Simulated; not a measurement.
# Ca2Pt2O6, PBE with spin-orbit coupling: a self-consistent calculation at fixed positions

Program: an electronic-structure code (development build), plane waves with its own PAW datasets. The cell is strained, with displaced atoms. It was generated, and needn't be a real material.

## Input

Lengths are in Å, energies in eV and positions fractional. Keys for the starting density, mixing and convergence are left out.

```yaml
crystal:
  lattice:
    - [3.175066, -0.007081, 0.003385]
    - [1.598767, -5.013822, -0.005906]
    - [-0.00796, -0.011261, -7.463318]
  atoms:
    - { symbol: Ca, position: [0.208221, 0.494015, 0.715345] }
    - { symbol: Ca, position: [0.763797, 0.500054, 0.243687] }
    - { symbol: Pt, position: [0.062016, 0.00352, 0.005041] }
    - { symbol: Pt, position: [0.019024, 0.99146, 0.482244] }
    - { symbol: O, position: [0.953258, 0.134079, 0.752174] }
    - { symbol: O, position: [0.079892, 0.846051, 0.243903] }
    - { symbol: O, position: [0.666155, 0.74116, 0.974053] }
    - { symbol: O, position: [0.413643, 0.249816, 0.475365] }
    - { symbol: O, position: [0.372228, 0.24226, 0.009931] }
    - { symbol: O, position: [0.654677, 0.734516, 0.551035] }
kpoints:
  mp_grid: { grid: [6, 4, 3], shift: [0.5, 0.5, 0.0] }
magnetization:
  noncollinear: true
  spin_orbit: true
scf:
  occupations: { method: methfessel_paxton, width: 0.0382 }
hamiltonian:
  pseudopotentials: { kind: paw_fr }
  xc: pbe
basis:
  ecutwfc: 420
```

## Result

- Free energy: -32152.7890 eV per cell, -3215.2789 eV per atom (its zero depends on the PAW datasets)
- Energy extrapolated to zero smearing: -32152.7890 eV per cell
- Valence electrons: 92
- k-points at the start of the run: 36
- Spin: spinor wavefunctions, with every site's spin moment under 0.01 μB

Electrons near each atom are the smooth valence density's integral over a sphere (radii in Å: Ca 1.40, Pt 1.40, O 0.95). The spheres may overlap, only waves up to 11 Å⁻¹ are summed, and the values aren't ionic charges.

| Atom | Electrons |
|---|---|
| Ca 1 | 8.71 |
| Ca 2 | 8.57 |
| Pt 3 | 17.68 |
| Pt 4 | 17.33 |
| O 5 | 5.67 |
| O 6 | 5.79 |
| O 7 | 5.66 |
| O 8 | 5.69 |
| O 9 | 5.76 |
| O 10 | 5.66 |

Long-wave Fourier components of the smooth valence density, as the integral over the cell of the density times exp(-iG·r), in electrons:

| h k l | d, Å | Re | Im |
|---|---|---|---|
| 0 0 1 | 7.463 | -0.83 | -0.94 |
| 0 1 0 | 5.010 | 19.9 | 0.57 |
| 0 1 1 | 4.166 | 6.89 | -2.11 |
| 0 1 -1 | 4.154 | -3.04 | 0.77 |
| 0 0 2 | 3.732 | 20.5 | -2.11 |
| 1 1 0 | 3.031 | 13.2 | -4.09 |
| 1 0 0 | 3.023 | 19.0 | -3.96 |
| 0 1 2 | 2.997 | 27.8 | 3.85 |
| 0 1 -2 | 2.988 | 23.4 | -5.19 |
| 1 1 -1 | 2.809 | 2.70 | -1.35 |
| 1 1 1 | 2.807 | -6.11 | -8.90 |
| 1 0 -1 | 2.805 | -4.48 | -1.35 |
| 1 0 1 | 2.799 | 4.64 | -2.45 |
| 0 2 0 | 2.505 | 9.72 | -0.91 |

This state isn't known to be the ground state.
